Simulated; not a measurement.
# Hf4Co4, PBE: a self-consistent calculation at fixed positions

Program: an electronic-structure code (development build), plane waves with its own PAW datasets. The cell is disordered. It was generated, and needn't be a real material.

## Input

Lengths are in Å, energies in eV and positions fractional. Keys for the starting density, mixing and convergence are left out.

```yaml
crystal:
  lattice:
    - [5.466254, 0.488343, 0.179463]
    - [-0.247192, 4.510743, -0.023611]
    - [0.224292, -1.390164, 5.578399]
  atoms:
    - { symbol: Hf, position: [0.013527, 0.462831, 0.919998] }
    - { symbol: Hf, position: [0.487573, 0.968181, 0.521234] }
    - { symbol: Hf, position: [0.126786, 0.045, 0.19673] }
    - { symbol: Hf, position: [0.60654, 0.87947, 0.97643] }
    - { symbol: Co, position: [0.891176, 0.655232, 0.369225] }
    - { symbol: Co, position: [0.035006, 0.906352, 0.722816] }
    - { symbol: Co, position: [0.543273, 0.437611, 0.219033] }
    - { symbol: Co, position: [0.262728, 0.479547, 0.534317] }
kpoints:
  mp_grid: { grid: [4, 4, 3], shift: [0.0, 0.5, 0.5] }
magnetization:
  spin_polarized: false
scf:
  occupations: { method: fermi_dirac }
  lower_state_search: "off"
hamiltonian:
  pseudopotentials: { kind: paw }
  xc: pbe
basis:
  ecutwfc: 420
```

## Result

- Free energy: -83387.7681 eV per cell, -10423.4710 eV per atom (its zero depends on the PAW datasets)
- Energy extrapolated to zero smearing: -83387.6023 eV per cell
- Valence electrons: 172
- k-points at the start of the run: 24
- Spin: not polarised

Electrons near each atom are the smooth valence density's integral over a sphere (radii in Å: Hf 1.40, Co 1.39). The spheres may overlap, only waves up to 11 Å⁻¹ are summed, and the values aren't ionic charges.

| Atom | Electrons |
|---|---|
| Hf 1 | 24.27 |
| Hf 2 | 24.20 |
| Hf 3 | 24.23 |
| Hf 4 | 24.11 |
| Co 5 | 17.02 |
| Co 6 | 17.10 |
| Co 7 | 16.88 |
| Co 8 | 17.12 |

Long-wave Fourier components of the smooth valence density, as its integral over the cell times exp(-iG·r), in electrons:

| h k l | d, Å | Re | Im |
|---|---|---|---|
| 0 0 1 | 5.563 | 2.08 | -12.1 |
| 1 0 0 | 5.478 | 9.00 | -10.7 |
| 0 1 0 | 4.371 | 11.7 | 20.7 |
| 1 0 1 | 4.025 | 17.3 | 27.0 |
| 0 1 -1 | 3.951 | 8.39 | -9.06 |
| 1 0 -1 | 3.792 | 13.0 | 6.41 |
| 1 1 0 | 3.499 | -34.7 | -2.54 |
| 1 -1 0 | 3.340 | 1.13 | -0.77 |
| 1 1 -1 | 3.206 | 12.2 | -6.66 |
| 1 -1 1 | 3.203 | -22.6 | -13.4 |
| 0 1 1 | 3.082 | -9.30 | 0.06 |
| 0 0 2 | 2.782 | 15.0 | 2.57 |
| 1 1 1 | 2.766 | -18.0 | -30.2 |
| 2 0 0 | 2.739 | 47.2 | -29.9 |

This state isn't known to be the ground state.
